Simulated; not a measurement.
# O4Ni2H2, PBE: a self-consistent calculation at fixed positions

Program: an electronic-structure code (development build), plane waves with its own PAW datasets. The cell is a known structure type with other elements put in, at an estimated volume. It was generated, and needn't be a real material.

## Input

Lengths are in Å, energies in eV and positions fractional. Keys for the starting density, mixing and convergence are left out.

```yaml
crystal:
  lattice:
    - [3.04357242, 0.0, 0.0]
    - [1.52178571, -6.17608015, 0.0]
    - [0.0, 0.0, -3.82422923]
  atoms:
    - { symbol: O, position: [0.074, 0.852, 0.718] }
    - { symbol: O, position: [0.926, 0.148, 0.218] }
    - { symbol: O, position: [0.294, 0.412, 0.736] }
    - { symbol: O, position: [0.706, 0.588, 0.236] }
    - { symbol: Ni, position: [0.678, 0.644, 0.75] }
    - { symbol: Ni, position: [0.322, 0.356, 0.25] }
    - { symbol: H, position: [0.523, 0.954, 0.542] }
    - { symbol: H, position: [0.477, 0.046, 0.042] }
kpoints:
  mp_grid: { grid: [6, 3, 5], shift: [0.0, 0.0, 0.5] }
magnetization:
  spin_polarized: false
scf:
  occupations: { method: gaussian, width: 0.2906 }
  lower_state_search: "off"
hamiltonian:
  pseudopotentials: { kind: paw }
  xc: pbe
basis:
  ecutwfc: 420
```

## Result

- Free energy: -13970.7907 eV per cell, -1746.3488 eV per atom (its zero depends on the PAW datasets)
- Energy extrapolated to zero smearing: -13970.6882 eV per cell
- Valence electrons: 62
- k-points at the start of the run: 30
- Spin: not polarised

Electrons near each atom are the smooth valence density's integral over a sphere (radii in Å: O 0.95, Ni 1.38, H 0.66). The spheres may overlap, only waves up to 11 Å⁻¹ are summed, and the values aren't ionic charges.

| Atom | Electrons |
|---|---|
| O 1 | 5.44 |
| O 2 | 5.44 |
| O 3 | 5.58 |
| O 4 | 5.58 |
| Ni 5 | 18.06 |
| Ni 6 | 18.06 |
| H 7 | 0.38 |
| H 8 | 0.38 |

Long-wave Fourier components of the smooth valence density, as its integral over the cell times exp(-iG·r), in electrons:

| h k l | d, Å | Re | Im |
|---|---|---|---|
| 0 1 0 | 6.176 | -21.6 | 0.00 |
| 0 1 1 | 3.251 | -24.3 | -1.35 |
| 0 1 -1 | 3.251 | 24.3 | -1.35 |
| 0 2 0 | 3.088 | -4.15 | 0.00 |
| 1 0 0 | 2.955 | -7.09 | 0.00 |
| 1 1 0 | 2.955 | -7.09 | 0.00 |
| 1 2 0 | 2.447 | 29.7 | 0.00 |
| 1 -1 0 | 2.447 | 29.7 | 0.00 |
| 0 2 1 | 2.402 | 9.67 | -2.36 |
| 0 2 -1 | 2.402 | -9.67 | -2.36 |
| 1 1 1 | 2.338 | 11.1 | -1.14 |
| 1 1 -1 | 2.338 | -11.1 | -1.14 |
| 1 0 1 | 2.338 | -11.1 | 1.14 |
| 1 0 -1 | 2.338 | 11.1 | 1.14 |

This state isn't known to be the ground state.
